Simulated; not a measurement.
# Sc2Rh2, PBE: a self-consistent calculation at fixed positions

Program: an electronic-structure code (development build), plane waves with its own PAW datasets. The system is an isolated atom, molecule or cluster in a periodic box.

## Input

Lengths are in Å, energies in eV and positions fractional. Keys for the starting density, mixing and convergence are left out.

```yaml
crystal:
  lattice:
    - [10.883566, 0.0, 0.0]
    - [0.0, 10.767805, 0.0]
    - [0.0, 0.0, 13.760244]
  atoms:
    - { symbol: Sc, position: [0.563773809, 0.402044857, 0.44767946] }
    - { symbol: Rh, position: [0.602231425, 0.597955143, 0.573371035] }
    - { symbol: Rh, position: [0.397768575, 0.489239836, 0.31461219] }
    - { symbol: Sc, position: [0.502541558, 0.403405877, 0.68538781] }
kpoints:
  mp_grid: { grid: [1, 1, 1], shift: [0.0, 0.0, 0.0] }
magnetization:
  spin_polarized: false
scf:
  occupations: { method: fermi_dirac, width: 0.0649 }
  lower_state_search: "off"
hamiltonian:
  pseudopotentials: { kind: paw }
  xc: pbe
basis:
  ecutwfc: 420
```

## Result

- Free energy: -17066.2400 eV per cell, -4266.5600 eV per atom (its zero depends on the PAW datasets)
- Energy extrapolated to zero smearing: -17066.1221 eV per cell
- Valence electrons: 56
- k-points at the start of the run: 1
- Spin: not polarised

Electrons near each atom are the smooth valence density's integral over a sphere (radii in Å: Sc 1.40, Rh 1.40). The spheres may overlap, only waves up to 11 Å⁻¹ are summed, and the values aren't ionic charges.

| Atom | Electrons |
|---|---|
| Sc 1 | 9.34 |
| Rh 2 | 15.89 |
| Rh 3 | 15.83 |
| Sc 4 | 9.27 |

Long-wave Fourier components of the smooth valence density, as its integral over the cell times exp(-iG·r), in electrons:

| h k l | d, Å | Re | Im |
|---|---|---|---|
| 0 0 1 | 13.760 | -35.7 | -1.71 |
| 1 0 0 | 10.884 | -46.1 | 4.11 |
| 0 1 0 | 10.768 | -46.7 | -3.24 |
| 1 0 1 | 8.536 | 17.2 | -8.37 |
| 1 0 -1 | 8.536 | 41.4 | -8.44 |
| 0 1 1 | 8.480 | 27.3 | 3.77 |
| 0 1 -1 | 8.480 | 30.9 | -4.25 |
| 1 1 0 | 7.655 | 34.5 | 2.55 |
| 1 -1 0 | 7.655 | 42.3 | -5.78 |
| 0 0 2 | 6.880 | -0.13 | -2.35 |
| 1 1 1 | 6.689 | -9.09 | 0.87 |
| 1 1 -1 | 6.689 | -32.6 | 9.54 |
| 1 -1 1 | 6.689 | -16.6 | 6.99 |
| 1 -1 -1 | 6.689 | -37.2 | 6.65 |

This state isn't known to be the ground state.
